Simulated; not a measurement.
# CoN, r2SCAN +U: a self-consistent calculation at fixed positions

Program: an electronic-structure code (development build), plane waves with its own PAW datasets. The cell is a known structure type with other elements put in, at an estimated volume. It was generated, and needn't be a real material.

## Input

Lengths are in Å, energies in eV and positions fractional. Keys for the starting density, mixing and convergence are left out.

```yaml
crystal:
  lattice:
    - [0.0, 2.17069253, 2.17069253]
    - [2.17069253, 0.0, 2.17069253]
    - [2.17069253, 2.17069253, 0.0]
  atoms:
    - { symbol: Co, position: [0.0, 0.0, 0.0], spin: 4.0 }
    - { symbol: "N", position: [0.25, 0.25, 0.25] }
kpoints:
  mp_grid: { grid: [7, 7, 7], shift: [0.0, 0.0, 0.0] }
magnetization:
  spin_polarized: true
scf:
  occupations: { method: fermi_dirac, width: 0.0149 }
hamiltonian:
  pseudopotentials: { kind: paw }
  xc: r2scan
  hubbard:
    projectors: all-electron-ortho-atomic
    sites: [{ species: Co, l: d, u_eff: 5.87 }]
basis:
  ecutwfc: 500
```

## Result

- Free energy: -5513.1402 eV per cell, -2756.5701 eV per atom (its zero depends on the PAW datasets)
- Energy extrapolated to zero smearing: -5513.1395 eV per cell
- Valence electrons: 22
- k-points at the start of the run: 20
- Spin: collinear
- Total spin moment of the cell: about 2.0 μB

Electrons near each atom are the smooth valence density's integral over a sphere (radii in Å: Co 1.39, N 1.02). The spheres may overlap, only waves up to 11 Å⁻¹ are summed, and the values aren't ionic charges. The spin moments are the program's own, from other spheres that don't overlap.

| Atom | Electrons | Spin moment, μB |
|---|---|---|
| Co 1 | 17.49 | 2.13 |
| N 2 | 5.04 | -0.39 |

Eigenvalues of the Hubbard occupation matrices (spin up; spin down):

- Co 1 3d: 0.94 0.94 0.94 0.98 0.98; 0.15 0.15 0.15 0.99 0.99

Long-wave Fourier components of the smooth valence density, as its integral over the cell times exp(-iG·r), in electrons:

| h k l | d, Å | Re | Im |
|---|---|---|---|
| 0 0 1 | 2.506 | 11.2 | -2.94 |
| 0 1 0 | 2.506 | 11.2 | -2.94 |
| 1 0 0 | 2.506 | 11.2 | -2.94 |
| 1 1 1 | 2.506 | 11.2 | 2.94 |
| 0 1 1 | 2.171 | 7.88 | 0.00 |
| 1 0 1 | 2.171 | 7.88 | 0.00 |
| 1 1 0 | 2.171 | 7.88 | 0.00 |
| 0 1 -1 | 1.535 | 8.40 | 0.00 |
| 1 0 -1 | 1.535 | 8.40 | 0.00 |
| 1 1 2 | 1.535 | 8.40 | 0.00 |
| 1 -1 0 | 1.535 | 8.40 | 0.00 |
| 1 2 1 | 1.535 | 8.40 | 0.00 |
| 2 1 1 | 1.535 | 8.40 | 0.00 |
| 0 1 2 | 1.309 | 5.89 | 0.62 |

This state isn't known to be the ground state.
